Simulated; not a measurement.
# Ag2Te4Ga2, a composed functional: a self-consistent calculation at fixed positions

Program: an electronic-structure code (development build), plane waves with its own PAW datasets. The cell is strained, with displaced atoms. It was generated, and needn't be a real material.

## Input

Lengths are in Å, energies in eV and positions fractional. Keys for the starting density, mixing and convergence are left out.

```yaml
crystal:
  lattice:
    - [-0.000246, 6.289665, 0.000447]
    - [6.289695, -0.000246, -6.9e-05]
    - [3.14479, 3.144285, -5.97132]
  atoms:
    - { symbol: Ag, position: [0.97752, 0.964379, 0.028978] }
    - { symbol: Ag, position: [0.755073, 0.242684, 0.526506] }
    - { symbol: Te, position: [0.410237, 0.409138, 0.721959] }
    - { symbol: Te, position: [0.643802, 0.14272, 0.274005] }
    - { symbol: Te, position: [0.889371, 0.847803, 0.757448] }
    - { symbol: Te, position: [0.144216, 0.619788, 0.268537] }
    - { symbol: Ga, position: [0.511053, 0.562545, 0.956597] }
    - { symbol: Ga, position: [0.217145, 0.78014, 0.524872] }
kpoints:
  mp_grid: { grid: [2, 2, 2], shift: [0, 0, 0] }
magnetization:
  spin_polarized: false
scf:
  occupations: { method: gaussian, width: 0.2285 }
hamiltonian:
  pseudopotentials: { kind: paw }
  xc:
    exchange: pbe
    correlation: pbe
    exx: { coeff: 0.423, omega: 0.331 }
basis:
  ecutwfc: 420
```

## Result

The hybrid ran on the mesh above. Its free energy and density were then corrected to a 3×3×3 mesh, by adding the change that a PBE run showed between the two meshes.

- Free energy: -50710.6067 eV per cell, -6338.8258 eV per atom (its zero depends on the PAW datasets)
- Valence electrons: 128
- k-points at the start of the run: 8
- Spin: not polarised

Electrons near each atom are the smooth valence density's integral over a sphere (radii in Å: Ag 1.40, Te 1.40, Ga 1.40). The spheres may overlap, only waves up to 11 Å⁻¹ are summed, and the values aren't ionic charges.

| Atom | Electrons |
|---|---|
| Ag 1 | 18.11 |
| Ag 2 | 18.30 |
| Te 3 | 14.20 |
| Te 4 | 14.16 |
| Te 5 | 14.47 |
| Te 6 | 14.21 |
| Ga 7 | 11.97 |
| Ga 8 | 12.11 |

Long-wave Fourier components of the smooth valence density, as the integral over the cell of the density times exp(-iG·r), in electrons:

| h k l | d, Å | Re | Im |
|---|---|---|---|
| 0 0 1 | 5.971 | -5.73 | 4.53 |
| 1 0 0 | 5.565 | 6.93 | 10.1 |
| 0 1 1 | 5.565 | 0.76 | 8.20 |
| 0 1 0 | 5.565 | 3.73 | 4.84 |
| 1 0 1 | 5.565 | 2.97 | -7.58 |
| 1 -1 0 | 4.448 | 0.02 | -2.09 |
| 1 1 1 | 4.447 | -0.83 | 0.42 |
| 1 -1 -1 | 3.567 | 43.2 | -34.3 |
| 1 1 0 | 3.567 | 52.9 | 42.7 |
| 1 -1 1 | 3.567 | 50.9 | 42.4 |
| 1 1 2 | 3.567 | 36.8 | -47.5 |
| 1 0 -1 | 3.364 | 5.82 | 4.47 |
| 0 1 2 | 3.364 | 6.39 | -6.78 |
| 0 1 -1 | 3.364 | 7.47 | 18.4 |

This state isn't known to be the ground state.
